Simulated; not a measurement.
# C2NH7, r2SCAN: a self-consistent calculation at fixed positions

Program: an electronic-structure code (development build), plane waves with its own PAW datasets. The system is an isolated atom, molecule or cluster in a periodic box.

## Input

Lengths are in Å, energies in eV and positions fractional. Keys for the starting density, mixing and convergence are left out.

```yaml
crystal:
  lattice:
    - [10.255071, 0.0, 0.0]
    - [0.0, 9.150088, 0.0]
    - [0.0, 0.0, 10.633806]
  atoms:
    - { symbol: C, position: [0.452655736, 0.513027076, 0.474448357] }
    - { symbol: "N", position: [0.578808338, 0.580228859, 0.432310584] }
    - { symbol: C, position: [0.447917651, 0.505757213, 0.625196187] }
    - { symbol: H, position: [0.378058116, 0.579589303, 0.443299274] }
    - { symbol: H, position: [0.44806995, 0.391563873, 0.440034562] }
    - { symbol: H, position: [0.650627096, 0.519259142, 0.471021902] }
    - { symbol: H, position: [0.590004419, 0.562147828, 0.336929603] }
    - { symbol: H, position: [0.488942556, 0.608436127, 0.663070397] }
    - { symbol: H, position: [0.349372904, 0.514960586, 0.647445219] }
    - { symbol: H, position: [0.493496617, 0.421444127, 0.65775585] }
kpoints:
  mp_grid: { grid: [1, 1, 1], shift: [0.0, 0.0, 0.0] }
magnetization:
  spin_polarized: false
scf:
  occupations: { method: fixed }
  lower_state_search: "off"
hamiltonian:
  pseudopotentials: { kind: paw }
  xc: r2scan
basis:
  ecutwfc: 500
```

## Result

- Free energy: -1000.6865 eV per cell, -100.0687 eV per atom (its zero depends on the PAW datasets)
- Valence electrons: 20
- k-points at the start of the run: 1
- Spin: not polarised

Electrons near each atom are the smooth valence density's integral over a sphere (radii in Å: C 1.06, N 1.02, H 0.66). The spheres may overlap, only waves up to 11 Å⁻¹ are summed, and the values aren't ionic charges.

| Atom | Electrons |
|---|---|
| C 1 | 4.55 |
| N 2 | 5.42 |
| C 3 | 4.73 |
| H 4 | 0.97 |
| H 5 | 0.81 |
| H 6 | 0.99 |
| H 7 | 0.94 |
| H 8 | 0.86 |
| H 9 | 0.94 |
| H 10 | 1.05 |

Long-wave Fourier components of the smooth valence density, as its integral over the cell times exp(-iG·r), in electrons:

| h k l | d, Å | Re | Im |
|---|---|---|---|
| 0 0 1 | 10.634 | -15.8 | 0.83 |
| 1 0 0 | 10.255 | -17.0 | -0.61 |
| 0 1 0 | 9.150 | -17.6 | 3.45 |
| 1 0 1 | 7.382 | 15.9 | -0.68 |
| 1 0 -1 | 7.382 | 10.9 | 1.11 |
| 0 1 1 | 6.936 | 14.8 | -3.80 |
| 0 1 -1 | 6.936 | 12.9 | -1.88 |
| 1 1 0 | 6.827 | 13.8 | -2.02 |
| 1 -1 0 | 6.827 | 16.1 | 3.57 |
| 1 1 1 | 5.745 | -13.8 | 3.54 |
| 1 1 -1 | 5.745 | -7.82 | 0.29 |
| 1 -1 1 | 5.745 | -14.2 | -2.35 |
| 1 -1 -1 | 5.745 | -11.3 | -2.97 |
| 0 0 2 | 5.317 | 6.89 | 0.89 |

This state isn't known to be the ground state.
